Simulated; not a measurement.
# Nd4Se3O4, BLYP: a self-consistent calculation at fixed positions

Program: an electronic-structure code (development build), plane waves with its own PAW datasets. The cell is strained, with displaced atoms. It was generated, and needn't be a real material.

## Input

Lengths are in Å, energies in eV and positions fractional. Keys for the starting density, mixing and convergence are left out.

```yaml
crystal:
  lattice:
    - [-8.420067, 0.160097, -0.113392]
    - [0.075503, -4.048394, -0.009489]
    - [0.048227, 2.039454, 6.309269]
  atoms:
    - { symbol: Nd, position: [0.993372, 0.998789, 0.002929] }
    - { symbol: Nd, position: [0.50005, 0.019563, 0.04423] }
    - { symbol: Nd, position: [0.774246, 0.707151, 0.373954] }
    - { symbol: Nd, position: [0.228095, 0.71694, 0.364463] }
    - { symbol: Se, position: [0.644592, 0.352852, 0.705551] }
    - { symbol: Se, position: [0.369579, 0.367539, 0.708793] }
    - { symbol: Se, position: [0.989728, 0.29554, 0.622852] }
    - { symbol: O, position: [0.75576, 0.087046, 0.180073] }
    - { symbol: O, position: [0.250096, 0.075387, 0.172026] }
    - { symbol: O, position: [0.998586, 0.61559, 0.188611] }
    - { symbol: O, position: [0.497348, 0.606066, 0.226222] }
kpoints:
  mp_grid: { grid: [2, 5, 3], shift: [0.5, 0.5, 0.0] }
magnetization:
  spin_polarized: false
scf:
  occupations: { method: fermi_dirac }
  lower_state_search: "off"
hamiltonian:
  pseudopotentials: { kind: paw }
  xc: blyp
basis:
  ecutwfc: 420
```

## Result

- Free energy: -48135.5849 eV per cell, -4375.9623 eV per atom (its zero depends on the PAW datasets)
- Energy extrapolated to zero smearing: -48134.5420 eV per cell
- Valence electrons: 128
- k-points at the start of the run: 15
- Spin: not polarised

Electrons near each atom are the smooth valence density's integral over a sphere (radii in Å: Nd 1.40, Se 1.40, O 0.95). The spheres may overlap, only waves up to 11 Å⁻¹ are summed, and the values aren't ionic charges.

| Atom | Electrons |
|---|---|
| Nd 1 | 11.60 |
| Nd 2 | 11.65 |
| Nd 3 | 11.61 |
| Nd 4 | 11.63 |
| Se 5 | 15.15 |
| Se 6 | 15.16 |
| Se 7 | 15.12 |
| O 8 | 5.72 |
| O 9 | 5.72 |
| O 10 | 5.77 |
| O 11 | 5.67 |

Long-wave Fourier components of the smooth valence density, as its integral over the cell times exp(-iG·r), in electrons:

| h k l | d, Å | Re | Im |
|---|---|---|---|
| 1 0 0 | 8.413 | -0.76 | 2.30 |
| 0 0 1 | 6.303 | -3.24 | -3.00 |
| 1 0 -1 | 5.112 | -3.86 | 5.68 |
| 1 0 1 | 4.980 | -7.13 | -8.24 |
| 2 0 0 | 4.207 | 9.60 | 3.75 |
| 0 1 -1 | 3.859 | -12.5 | 19.0 |
| 0 1 0 | 3.846 | -5.48 | -14.2 |
| 1 -1 0 | 3.558 | 4.17 | -4.01 |
| 1 -1 1 | 3.545 | 1.70 | 3.62 |
| 2 0 -1 | 3.544 | 17.2 | -13.2 |
| 1 1 -1 | 3.471 | 1.07 | -3.71 |
| 2 0 1 | 3.456 | 15.0 | 12.2 |
| 1 1 0 | 3.441 | 8.59 | 3.35 |
| 0 0 2 | 3.151 | -20.4 | -25.0 |

This state isn't known to be the ground state.
